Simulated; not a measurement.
# Fe3Er3Ge3, a composed functional: a self-consistent calculation at fixed positions

Program: an electronic-structure code (development build), plane waves with its own PAW datasets. The cell is a known structure type with other elements put in, at an estimated volume. It was generated, and needn't be a real material.

## Input

Lengths are in Å, energies in eV and positions fractional. Keys for the starting density, mixing and convergence are left out.

```yaml
crystal:
  lattice:
    - [3.41712432, 5.91862951, 0.0]
    - [-3.41712432, 5.91862951, 0.0]
    - [0.0, 0.0, 4.03732927]
  atoms:
    - { symbol: Fe, position: [0.0, 0.0, 0.0] }
    - { symbol: Fe, position: [0.3333, 0.3334, 0.5] }
    - { symbol: Fe, position: [0.6667, 0.6666, 0.5] }
    - { symbol: Er, position: [0.5856, 0.4144, 0.0] }
    - { symbol: Er, position: [0.4144, 0.0, 0.0] }
    - { symbol: Er, position: [0.0, 0.5856, 0.0] }
    - { symbol: Ge, position: [0.2428, 0.7572, 0.5] }
    - { symbol: Ge, position: [0.7572, 0.0, 0.5] }
    - { symbol: Ge, position: [0.0, 0.2428, 0.5] }
kpoints:
  mp_grid: { grid: [3, 3, 5], shift: [0.0, 0.0, 0.5] }
magnetization:
  spin_polarized: false
scf:
  occupations: { method: fermi_dirac }
  lower_state_search: "off"
hamiltonian:
  pseudopotentials: { kind: paw }
  xc: { exchange: b88, correlation: lyp }
basis:
  ecutwfc: 420
```

## Result

- Free energy: -62707.9426 eV per cell, -6967.5492 eV per atom (its zero depends on the PAW datasets)
- Energy extrapolated to zero smearing: -62707.0844 eV per cell
- Valence electrons: 156
- k-points at the start of the run: 12
- Spin: not polarised

Electrons near each atom are the smooth valence density's integral over a sphere (radii in Å: Fe 1.40, Er 1.40, Ge 1.40). The spheres may overlap, only waves up to 11 Å⁻¹ are summed, and the values aren't ionic charges.

| Atom | Electrons |
|---|---|
| Fe 1 | 15.83 |
| Fe 2 | 15.72 |
| Fe 3 | 15.72 |
| Er 4 | 20.15 |
| Er 5 | 20.15 |
| Er 6 | 20.15 |
| Ge 7 | 13.02 |
| Ge 8 | 13.02 |
| Ge 9 | 13.02 |

Long-wave Fourier components of the smooth valence density, as its integral over the cell times exp(-iG·r), in electrons:

| h k l | d, Å | Re | Im |
|---|---|---|---|
| 0 1 0 | 5.919 | -0.26 | 0.00 |
| 1 0 0 | 5.919 | -0.24 | 0.00 |
| 1 1 0 | 5.919 | -0.24 | 0.00 |
| 0 0 1 | 4.037 | 4.48 | 0.00 |
| 1 2 0 | 3.417 | 8.02 | -10.1 |
| 1 -1 0 | 3.417 | 8.02 | -10.1 |
| 2 1 0 | 3.417 | 8.02 | 10.1 |
| 0 1 1 | 3.335 | 2.09 | 0.00 |
| 0 1 -1 | 3.335 | 2.09 | 0.00 |
| 1 0 1 | 3.335 | 2.08 | 0.00 |
| 1 0 -1 | 3.335 | 2.08 | 0.00 |
| 1 1 1 | 3.335 | 2.08 | 0.00 |
| 1 1 -1 | 3.335 | 2.08 | 0.00 |
| 0 2 0 | 2.959 | 18.5 | 0.00 |

This state isn't known to be the ground state.
